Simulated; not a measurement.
# Ga4La2, r2SCAN: a self-consistent calculation at fixed positions

Program: an electronic-structure code (development build), plane waves with its own PAW datasets. The cell is a known structure type with other elements put in, at an estimated volume. It was generated, and needn't be a real material.

## Input

Lengths are in Å, energies in eV and positions fractional. Keys for the starting density, mixing and convergence are left out.

```yaml
crystal:
  lattice:
    - [0.0, 4.122544, 4.122544]
    - [4.122544, 0.0, 4.122544]
    - [4.122544, 4.122544, 0.0]
  atoms:
    - { symbol: Ga, position: [0.625, 0.625, 0.625] }
    - { symbol: Ga, position: [0.125, 0.625, 0.625] }
    - { symbol: Ga, position: [0.625, 0.625, 0.125] }
    - { symbol: Ga, position: [0.625, 0.125, 0.625] }
    - { symbol: La, position: [0.0, 0.0, 0.0] }
    - { symbol: La, position: [0.25, 0.25, 0.25] }
kpoints:
  mp_grid: { grid: [4, 4, 4], shift: [0.0, 0.0, 0.0] }
magnetization:
  spin_polarized: false
scf:
  occupations: { method: fermi_dirac }
  lower_state_search: "off"
hamiltonian:
  pseudopotentials: { kind: paw }
  xc: r2scan
basis:
  ecutwfc: 500
```

## Result

- Free energy: -27694.2434 eV per cell, -4615.7072 eV per atom (its zero depends on the PAW datasets)
- Energy extrapolated to zero smearing: -27694.1963 eV per cell
- Valence electrons: 74
- k-points at the start of the run: 8
- Spin: not polarised

Electrons near each atom are the smooth valence density's integral over a sphere (radii in Å: Ga 1.40, La 1.40). The spheres may overlap, only waves up to 11 Å⁻¹ are summed, and the values aren't ionic charges.

| Atom | Electrons |
|---|---|
| Ga 1 | 11.96 |
| Ga 2 | 11.96 |
| Ga 3 | 11.96 |
| Ga 4 | 11.96 |
| La 5 | 8.19 |
| La 6 | 8.19 |

Long-wave Fourier components of the smooth valence density, as the integral over the cell of the density times exp(-iG·r), in electrons:

| h k l | d, Å | Re | Im |
|---|---|---|---|
| 0 0 1 | 4.760 | -8.65 | 8.65 |
| 0 1 0 | 4.760 | -8.65 | 8.65 |
| 1 0 0 | 4.760 | -8.65 | 8.65 |
| 1 1 1 | 4.760 | -8.65 | -8.65 |
| 0 1 -1 | 2.915 | 7.35 | 0.00 |
| 1 0 -1 | 2.915 | 7.35 | 0.00 |
| 1 1 2 | 2.915 | 7.35 | 0.00 |
| 1 2 1 | 2.915 | 7.35 | 0.00 |
| 1 -1 0 | 2.915 | 7.35 | 0.00 |
| 2 1 1 | 2.915 | 7.35 | 0.00 |
| 0 1 2 | 2.486 | 14.2 | 14.2 |
| 0 2 1 | 2.486 | 14.2 | 14.2 |
| 1 0 2 | 2.486 | 14.2 | 14.2 |
| 1 1 -1 | 2.486 | 14.2 | -14.2 |

This state isn't known to be the ground state.
